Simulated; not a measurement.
# Hg8Cl16Br, a composed functional: a self-consistent calculation at fixed positions

Program: an electronic-structure code (development build), plane waves with its own PAW datasets. The cell is a crystal's, with a point defect. It was generated, and needn't be a real material.

## Input

Lengths are in Å, energies in eV and positions fractional. Keys for the starting density, mixing and convergence are left out.

```yaml
crystal:
  lattice:
    - [8.688901, 0.019279, -0.015871]
    - [0.028383, 13.024647, 0.009026]
    - [-0.010941, 0.004226, 6.009369]
  atoms:
    - { symbol: Hg, position: [0.027322, 0.136405, 0.278826] }
    - { symbol: Hg, position: [0.505041, 0.132564, 0.223301] }
    - { symbol: Hg, position: [0.491406, 0.880037, 0.702726] }
    - { symbol: Hg, position: [0.963011, 0.86441, 0.761985] }
    - { symbol: Hg, position: [0.275133, 0.386338, 0.724261] }
    - { symbol: Hg, position: [0.751639, 0.378423, 0.762686] }
    - { symbol: Hg, position: [0.213606, 0.628987, 0.307204] }
    - { symbol: Hg, position: [0.722427, 0.615248, 0.254414] }
    - { symbol: Cl, position: [0.186043, 0.25628, 0.273897] }
    - { symbol: Cl, position: [0.677316, 0.245044, 0.249188] }
    - { symbol: Cl, position: [0.319513, 0.752603, 0.756935] }
    - { symbol: Cl, position: [0.804156, 0.761567, 0.736508] }
    - { symbol: Cl, position: [0.428391, 0.257958, 0.743765] }
    - { symbol: Cl, position: [0.941158, 0.254006, 0.737868] }
    - { symbol: Cl, position: [0.040599, 0.725028, 0.253037] }
    - { symbol: Cl, position: [0.5632, 0.740736, 0.245003] }
    - { symbol: Cl, position: [0.432884, 0.488774, 0.275341] }
    - { symbol: Cl, position: [0.921079, 0.502173, 0.254928] }
    - { symbol: Cl, position: [0.10756, 0.516944, 0.760044] }
    - { symbol: Cl, position: [0.594951, 0.505509, 0.739792] }
    - { symbol: Cl, position: [0.154622, 0.006435, 0.770876] }
    - { symbol: Cl, position: [0.664769, 0.999998, 0.745825] }
    - { symbol: Cl, position: [0.354418, 0.004736, 0.235883] }
    - { symbol: Cl, position: [0.840998, 0.003799, 0.269477] }
    - { symbol: Br, position: [0.845431, 0.087105, 0.618901] }
kpoints:
  mp_grid: { grid: [2, 2, 3], shift: [0.5, 0.5, 0.5] }
magnetization:
  spin_polarized: false
scf:
  occupations: { method: fermi_dirac, width: 0.0721 }
  lower_state_search: "off"
hamiltonian:
  pseudopotentials: { kind: paw }
  xc: { exchange: slater, correlation: lda }
basis:
  ecutwfc: 420
```

## Result

- Free energy: -127580.7427 eV per cell, -5103.2297 eV per atom (its zero depends on the PAW datasets)
- Energy extrapolated to zero smearing: -127580.6939 eV per cell
- Valence electrons: 279
- k-points at the start of the run: 6
- Spin: not polarised

Electrons near each atom are the smooth valence density's integral over a sphere (radii in Å: Hg 1.40, Cl 1.28, Br 1.40). The spheres may overlap, only waves up to 11 Å⁻¹ are summed, and the values aren't ionic charges.

| Atom | Electrons |
|---|---|
| Hg 1 | 18.84 |
| Hg 2 | 18.98 |
| Hg 3 | 18.78 |
| Hg 4 | 18.98 |
| Hg 5 | 18.79 |
| Hg 6 | 18.74 |
| Hg 7 | 18.83 |
| Hg 8 | 18.79 |
| Cl 9 | 6.40 |
| Cl 10 | 6.38 |
| Cl 11 | 6.22 |
| Cl 12 | 6.74 |
| Cl 13 | 6.34 |
| Cl 14 | 6.24 |
| Cl 15 | 6.62 |
| Cl 16 | 6.33 |
| Cl 17 | 6.08 |
| Cl 18 | 6.23 |
| Cl 19 | 6.22 |
| Cl 20 | 6.32 |
| Cl 21 | 6.12 |
| Cl 22 | 6.55 |
| Cl 23 | 6.34 |
| Cl 24 | 6.27 |
| Br 25 | 6.54 |

Long-wave Fourier components of the smooth valence density, as the integral over the cell of the density times exp(-iG·r), in electrons:

| h k l | d, Å | Re | Im |
|---|---|---|---|
| 0 1 0 | 13.024 | 0.42 | -3.96 |
| 1 0 0 | 8.689 | 0.00 | 7.20 |
| 1 1 0 | 7.243 | 0.38 | 7.22 |
| 1 -1 0 | 7.213 | 4.05 | 3.05 |
| 0 2 0 | 6.512 | 2.06 | -7.65 |
| 0 0 1 | 6.009 | -18.4 | 4.39 |
| 0 1 1 | 5.460 | -1.93 | 1.44 |
| 0 1 -1 | 5.454 | 3.71 | -6.61 |
| 1 2 0 | 5.222 | -5.63 | -5.63 |
| 1 -2 0 | 5.200 | -1.29 | 11.7 |
| 1 0 -1 | 4.951 | 2.75 | 5.96 |
| 1 0 1 | 4.934 | -7.84 | 5.21 |
| 1 1 -1 | 4.630 | 4.60 | -8.26 |
| 1 -1 -1 | 4.626 | 7.67 | -20.1 |

This state isn't known to be the ground state.
